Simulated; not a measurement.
# Gd3Pd3Cd3, a composed functional: a self-consistent calculation at fixed positions

Program: an electronic-structure code (development build), plane waves with its own PAW datasets. The cell matches entry 1535517 of the Crystallography Open Database, at 1.000 times its volume per atom.

## Input

Lengths are in Å, energies in eV and positions fractional. Keys for the starting density, mixing and convergence are left out.

```yaml
crystal:
  lattice:
    - [3.791092, 6.56636, 0.0]
    - [-3.791092, 6.56636, 0.0]
    - [0.0, 0.0, 3.917895]
  atoms:
    - { symbol: Gd, position: [0.59347, 0.40653, 0.0] }
    - { symbol: Gd, position: [0.40653, 0.0, 0.0] }
    - { symbol: Gd, position: [0.0, 0.59347, 0.0] }
    - { symbol: Pd, position: [0.0, 0.0, 0.0] }
    - { symbol: Pd, position: [0.6667, 0.6666, 0.5] }
    - { symbol: Pd, position: [0.3333, 0.3334, 0.5] }
    - { symbol: Cd, position: [0.25365, 0.74635, 0.5] }
    - { symbol: Cd, position: [0.74635, 0.0, 0.5] }
    - { symbol: Cd, position: [0.0, 0.25365, 0.5] }
kpoints:
  mp_grid: { grid: [3, 3, 5], shift: [0.0, 0.0, 0.0] }
magnetization:
  spin_polarized: false
scf:
  occupations: { method: fermi_dirac }
  lower_state_search: "off"
hamiltonian:
  pseudopotentials: { kind: paw }
  xc: { exchange: { rpw86: 0.58, slater: 0.42 }, correlation: lyp }
basis:
  ecutwfc: 420
```

## Result

- Free energy: -73073.0134 eV per cell, -8119.2237 eV per atom (its zero depends on the PAW datasets)
- Energy extrapolated to zero smearing: -73071.7012 eV per cell
- Valence electrons: 168
- k-points at the start of the run: 12
- Spin: not polarised

Electrons near each atom are the smooth valence density's integral over a sphere (radii in Å: Gd 1.40, Pd 1.40, Cd 1.40). The spheres may overlap, only waves up to 11 Å⁻¹ are summed, and the values aren't ionic charges.

| Atom | Electrons |
|---|---|
| Gd 1 | 15.87 |
| Gd 2 | 15.87 |
| Gd 3 | 15.87 |
| Pd 4 | 17.39 |
| Pd 5 | 17.36 |
| Pd 6 | 17.36 |
| Cd 7 | 18.91 |
| Cd 8 | 18.90 |
| Cd 9 | 18.91 |

Long-wave Fourier components of the smooth valence density, as its integral over the cell times exp(-iG·r), in electrons:

| h k l | d, Å | Re | Im |
|---|---|---|---|
| 0 1 0 | 6.566 | 6.91 | 0.00 |
| 1 0 0 | 6.566 | 6.93 | 0.00 |
| 1 1 0 | 6.566 | 6.93 | 0.00 |
| 0 0 1 | 3.918 | -22.6 | 0.00 |
| 1 2 0 | 3.791 | 8.82 | 6.18 |
| 1 -1 0 | 3.791 | 8.82 | 6.18 |
| 2 1 0 | 3.791 | 8.82 | -6.18 |
| 0 1 1 | 3.365 | 3.99 | 0.00 |
| 0 1 -1 | 3.365 | 3.99 | 0.00 |
| 1 0 1 | 3.365 | 3.98 | 0.00 |
| 1 0 -1 | 3.365 | 3.98 | 0.00 |
| 1 1 1 | 3.365 | 3.98 | 0.00 |
| 1 1 -1 | 3.365 | 3.98 | 0.00 |
| 0 2 0 | 3.283 | 5.85 | 0.00 |

This state isn't known to be the ground state.
